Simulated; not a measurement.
# S8CuFeCr4Se, revPBE: a self-consistent calculation at fixed positions

Program: an electronic-structure code (development build), plane waves with its own PAW datasets. The cell is a crystal's, with a point defect. It was generated, and needn't be a real material.

## Input

Lengths are in Å, energies in eV and positions fractional. Keys for the starting density, mixing and convergence are left out.

```yaml
crystal:
  lattice:
    - [-0.003738, 4.971208, 4.974946]
    - [4.96955, -0.008056, 4.979264]
    - [4.956726, 4.962701, 0.004768]
  atoms:
    - { symbol: S, position: [0.613017, 0.608236, 0.598248] }
    - { symbol: S, position: [0.189016, 0.606798, 0.582086] }
    - { symbol: S, position: [0.611971, 0.611888, 0.178665] }
    - { symbol: S, position: [0.621461, 0.15839, 0.611143] }
    - { symbol: S, position: [0.122622, 0.137838, 0.128449] }
    - { symbol: S, position: [0.623795, 0.128733, 0.118547] }
    - { symbol: S, position: [0.177346, 0.144093, 0.580052] }
    - { symbol: S, position: [0.112411, 0.621592, 0.133892] }
    - { symbol: Cu, position: [0.743211, 0.741287, 0.750299] }
    - { symbol: Fe, position: [0.973327, 0.997364, 0.01358] }
    - { symbol: Cr, position: [0.362527, 0.361521, 0.384295] }
    - { symbol: Cr, position: [0.871969, 0.378859, 0.373711] }
    - { symbol: Cr, position: [0.379877, 0.420308, 0.878314] }
    - { symbol: Cr, position: [0.389383, 0.871844, 0.371447] }
    - { symbol: Se, position: [0.374138, 0.743162, 0.963185] }
kpoints:
  mp_grid: { grid: [3, 3, 3], shift: [0.0, 0.0, 0.0] }
magnetization:
  spin_polarized: false
scf:
  occupations: { method: cold, width: 0.0348 }
  lower_state_search: "off"
hamiltonian:
  pseudopotentials: { kind: paw }
  xc: revpbe
total_charge: -1
basis:
  ecutwfc: 420
```

## Result

- Free energy: -37333.4063 eV per cell, -2488.8938 eV per atom (its zero depends on the PAW datasets)
- Energy extrapolated to zero smearing: -37333.4059 eV per cell
- Valence electrons: 156
- k-points at the start of the run: 14
- Spin: not polarised

Electrons near each atom are the smooth valence density's integral over a sphere (radii in Å: S 1.32, Cu 1.40, Fe 1.40, Cr 1.40, Se 1.40). The spheres may overlap, only waves up to 11 Å⁻¹ are summed, and the values aren't ionic charges.

| Atom | Electrons |
|---|---|
| S 1 | 5.77 |
| S 2 | 5.52 |
| S 3 | 5.67 |
| S 4 | 5.41 |
| S 5 | 5.39 |
| S 6 | 5.68 |
| S 7 | 5.66 |
| S 8 | 6.07 |
| Cu 9 | 18.71 |
| Fe 10 | 16.33 |
| Cr 11 | 14.05 |
| Cr 12 | 13.72 |
| Cr 13 | 13.71 |
| Cr 14 | 13.75 |
| Se 15 | 15.79 |

Long-wave Fourier components of the smooth valence density, as its integral over the cell times exp(-iG·r), in electrons:

| h k l | d, Å | Re | Im |
|---|---|---|---|
| 0 1 0 | 5.749 | -8.81 | 14.2 |
| 1 0 0 | 5.742 | -17.5 | -9.21 |
| 1 1 1 | 5.736 | 13.2 | 0.23 |
| 0 0 1 | 5.729 | 6.73 | -1.91 |
| 1 1 0 | 4.975 | 8.71 | -8.61 |
| 1 0 1 | 4.971 | -6.46 | -11.1 |
| 0 1 1 | 4.965 | -6.30 | 11.9 |
| 1 -1 0 | 3.519 | 19.9 | 13.7 |
| 1 2 1 | 3.517 | 31.5 | 5.38 |
| 2 1 1 | 3.517 | 15.4 | -6.82 |
| 0 1 -1 | 3.516 | 30.9 | 17.2 |
| 1 0 -1 | 3.511 | 18.8 | 0.62 |
| 1 1 2 | 3.507 | 40.5 | 2.37 |
| 1 2 0 | 3.002 | 28.6 | -16.2 |

This state isn't known to be the ground state.
